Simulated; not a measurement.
# Ag2Ga2Se4, PBE: a self-consistent calculation at fixed positions

Program: an electronic-structure code (development build), plane waves with its own PAW datasets. The cell is strained, with displaced atoms. It was generated, and needn't be a real material.

## Input

Lengths are in Å, energies in eV and positions fractional. Keys for the starting density, mixing and convergence are left out.

```yaml
crystal:
  lattice:
    - [0.000948, 6.089887, 0.034323]
    - [6.178211, 0.000948, -0.024947]
    - [3.112234, 3.014248, -5.543475]
  atoms:
    - { symbol: Ag, position: [0.987047, 0.054282, 0.979726] }
    - { symbol: Ag, position: [0.736334, 0.294621, 0.504807] }
    - { symbol: Ga, position: [0.517759, 0.521253, 0.000308] }
    - { symbol: Ga, position: [0.308814, 0.768439, 0.475195] }
    - { symbol: Se, position: [0.358641, 0.440103, 0.800563] }
    - { symbol: Se, position: [0.563351, 0.109965, 0.26788] }
    - { symbol: Se, position: [0.911327, 0.854042, 0.740179] }
    - { symbol: Se, position: [0.12562, 0.599779, 0.284161] }
kpoints:
  mp_grid: { grid: [4, 4, 3], shift: [0.0, 0.0, 0.0] }
magnetization:
  spin_polarized: false
scf:
  occupations: { method: methfessel_paxton, width: 0.1384 }
  lower_state_search: "off"
hamiltonian:
  pseudopotentials: { kind: paw }
  xc: pbe
basis:
  ecutwfc: 420
```

## Result

- Free energy: -44625.2327 eV per cell, -5578.1541 eV per atom (its zero depends on the PAW datasets)
- Energy extrapolated to zero smearing: -44625.2340 eV per cell
- Valence electrons: 128
- k-points at the start of the run: 26
- Spin: not polarised

Electrons near each atom are the smooth valence density's integral over a sphere (radii in Å: Ag 1.40, Ga 1.40, Se 1.40). The spheres may overlap, only waves up to 11 Å⁻¹ are summed, and the values aren't ionic charges.

| Atom | Electrons |
|---|---|
| Ag 1 | 17.95 |
| Ag 2 | 17.97 |
| Ga 3 | 12.12 |
| Ga 4 | 12.35 |
| Se 5 | 15.18 |
| Se 6 | 15.32 |
| Se 7 | 15.00 |
| Se 8 | 15.04 |

Long-wave Fourier components of the smooth valence density, as the integral over the cell of the density times exp(-iG·r), in electrons:

| h k l | d, Å | Re | Im |
|---|---|---|---|
| 0 0 1 | 5.548 | -1.03 | 0.55 |
| 0 1 1 | 5.417 | 0.06 | -4.03 |
| 0 1 0 | 5.379 | -3.86 | -3.43 |
| 1 0 0 | 5.364 | -0.09 | 0.58 |
| 1 0 1 | 5.313 | 2.70 | 3.48 |
| 1 1 1 | 4.338 | 2.08 | 14.3 |
| 1 -1 0 | 4.336 | -1.79 | 3.83 |
| 1 -1 -1 | 3.439 | 53.5 | -35.6 |
| 1 1 0 | 3.421 | 42.0 | 32.1 |
| 1 1 2 | 3.413 | 36.3 | -48.9 |
| 1 -1 1 | 3.394 | 47.1 | 56.0 |
| 0 1 2 | 3.185 | 1.64 | -16.7 |
| 1 0 -1 | 3.177 | 7.96 | -11.9 |
| 0 1 -1 | 3.162 | 6.28 | -0.36 |

This state isn't known to be the ground state.
